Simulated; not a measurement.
# NiSbDy, r2SCAN: a self-consistent calculation at fixed positions

Program: an electronic-structure code (development build), plane waves with its own PAW datasets. The cell is a slab in vacuum. It was generated, and needn't be a real material.

## Input

Lengths are in Å, energies in eV and positions fractional. Keys for the starting density, mixing and convergence are left out.

```yaml
crystal:
  lattice:
    - [4.5101, 0.0, 0.0]
    - [-2.223043, -7.537044, 0.0]
    - [0.0, 0.0, 10.620215]
  atoms:
    - { symbol: Ni, position: [0.080186, 0.467695, 0.085949] }
    - { symbol: Sb, position: [0.908347, 0.102667, 0.041897] }
    - { symbol: Dy, position: [0.297375, 0.836871, 0.142546] }
kpoints:
  mp_grid: { grid: [4, 3, 1], shift: [0.5, 0.5, 0.0] }
magnetization:
  spin_polarized: false
scf:
  occupations: { method: cold, width: 0.01 }
hamiltonian:
  pseudopotentials: { kind: paw }
  xc: r2scan
basis:
  ecutwfc: 500
```

## Result

- Free energy: -22953.2145 eV per cell, -7651.0715 eV per atom (its zero depends on the PAW datasets)
- Energy extrapolated to zero smearing: -22953.2148 eV per cell
- Valence electrons: 53
- k-points at the start of the run: 6
- Spin: not polarised

Electrons near each atom are the smooth valence density's integral over a sphere (radii in Å: Ni 1.38, Sb 1.40, Dy 1.40). The spheres may overlap, only waves up to 11 Å⁻¹ are summed, and the values aren't ionic charges.

| Atom | Electrons |
|---|---|
| Ni 1 | 17.04 |
| Sb 2 | 13.00 |
| Dy 3 | 17.72 |

Long-wave Fourier components of the smooth valence density, as its integral over the cell times exp(-iG·r), in electrons:

| h k l | d, Å | Re | Im |
|---|---|---|---|
| 0 0 1 | 10.620 | 40.8 | -27.4 |
| 0 1 0 | 7.537 | 3.45 | 3.54 |
| 0 1 1 | 6.146 | 9.31 | -2.38 |
| 0 1 -1 | 6.146 | -5.94 | 0.05 |
| 0 0 2 | 5.310 | 14.7 | -37.0 |
| 0 1 2 | 4.341 | 5.81 | -9.18 |
| 0 1 -2 | 4.341 | -7.84 | -11.1 |
| 1 0 0 | 4.326 | 18.7 | -15.9 |
| 1 -1 0 | 4.316 | -22.7 | 17.0 |
| 1 0 1 | 4.006 | 4.16 | -15.4 |
| 1 0 -1 | 4.006 | 30.7 | -3.58 |
| 1 -1 1 | 3.998 | -10.4 | 32.2 |
| 1 -1 -1 | 3.998 | -20.3 | -0.17 |
| 0 2 0 | 3.768 | 10.2 | 8.51 |

This state isn't known to be the ground state.
